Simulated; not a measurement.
# Sm3Au3Tl3, a composed functional: a self-consistent calculation at fixed positions

Program: an electronic-structure code (development build), plane waves with its own PAW datasets. The cell is a known structure type with other elements put in, then strained and with its atoms displaced. It was generated, and needn't be a real material.

## Input

Lengths are in Å, energies in eV and positions fractional. Keys for the starting density, mixing and convergence are left out.

```yaml
crystal:
  lattice:
    - [7.977534, -0.012828, -0.002819]
    - [-3.999877, 6.921229, 0.016143]
    - [-0.001391, 0.008394, 3.940276]
  atoms:
    - { symbol: Sm, position: [0.601105, 0.998903, 0.535504] }
    - { symbol: Sm, position: [0.423902, 0.386385, 0.464006] }
    - { symbol: Sm, position: [0.960279, 0.546885, 0.480326] }
    - { symbol: Au, position: [0.002099, 0.992246, 0.570479] }
    - { symbol: Tl, position: [0.241195, 0.998165, 0.032426] }
    - { symbol: Tl, position: [0.756006, 0.747749, 0.0633] }
    - { symbol: Tl, position: [0.961619, 0.226838, 0.976251] }
    - { symbol: Au, position: [0.342977, 0.672516, 0.023237] }
    - { symbol: Au, position: [0.696512, 0.3598, 0.054547] }
kpoints:
  mp_grid: { grid: [3, 3, 5], shift: [0.5, 0.0, 0.0] }
magnetization:
  spin_polarized: false
scf:
  occupations: { method: fermi_dirac }
  lower_state_search: "off"
hamiltonian:
  pseudopotentials: { kind: paw }
  xc:
    exchange: { pbe: { weight: 1.0, kappa: 0.722, mu: 0.2106 } }
    correlation: pbe
basis:
  ecutwfc: 420
```

## Result

- Free energy: -98362.3067 eV per cell, -10929.1452 eV per atom (its zero depends on the PAW datasets)
- Energy extrapolated to zero smearing: -98361.0821 eV per cell
- Valence electrons: 144
- k-points at the start of the run: 23
- Spin: not polarised

Electrons near each atom are the smooth valence density's integral over a sphere (radii in Å: Sm 1.40, Au 1.40, Tl 1.40). The spheres may overlap, only waves up to 11 Å⁻¹ are summed, and the values aren't ionic charges.

| Atom | Electrons |
|---|---|
| Sm 1 | 13.70 |
| Sm 2 | 13.71 |
| Sm 3 | 13.86 |
| Au 4 | 18.06 |
| Tl 5 | 11.43 |
| Tl 6 | 11.45 |
| Tl 7 | 11.49 |
| Au 8 | 17.81 |
| Au 9 | 18.11 |

Long-wave Fourier components of the smooth valence density, as its integral over the cell times exp(-iG·r), in electrons:

| h k l | d, Å | Re | Im |
|---|---|---|---|
| 1 -1 0 | 6.920 | 1.24 | -3.41 |
| 0 1 0 | 6.915 | 1.11 | -1.92 |
| 1 0 0 | 6.901 | 4.08 | 9.66 |
| 1 -2 0 | 3.997 | 25.9 | 6.93 |
| 2 -1 0 | 3.989 | 16.5 | -9.67 |
| 1 1 0 | 3.986 | 21.4 | -5.79 |
| 0 0 1 | 3.940 | 8.28 | -6.08 |
| 2 -2 0 | 3.460 | 8.02 | -9.25 |
| 0 2 0 | 3.457 | 14.9 | 5.36 |
| 2 0 0 | 3.450 | 6.01 | 10.3 |
| 0 1 1 | 3.430 | -8.78 | 17.3 |
| 1 -1 -1 | 3.428 | -3.67 | 0.11 |
| 1 0 1 | 3.424 | -6.16 | 6.74 |
| 1 -1 1 | 3.420 | -17.9 | 5.50 |

This state isn't known to be the ground state.
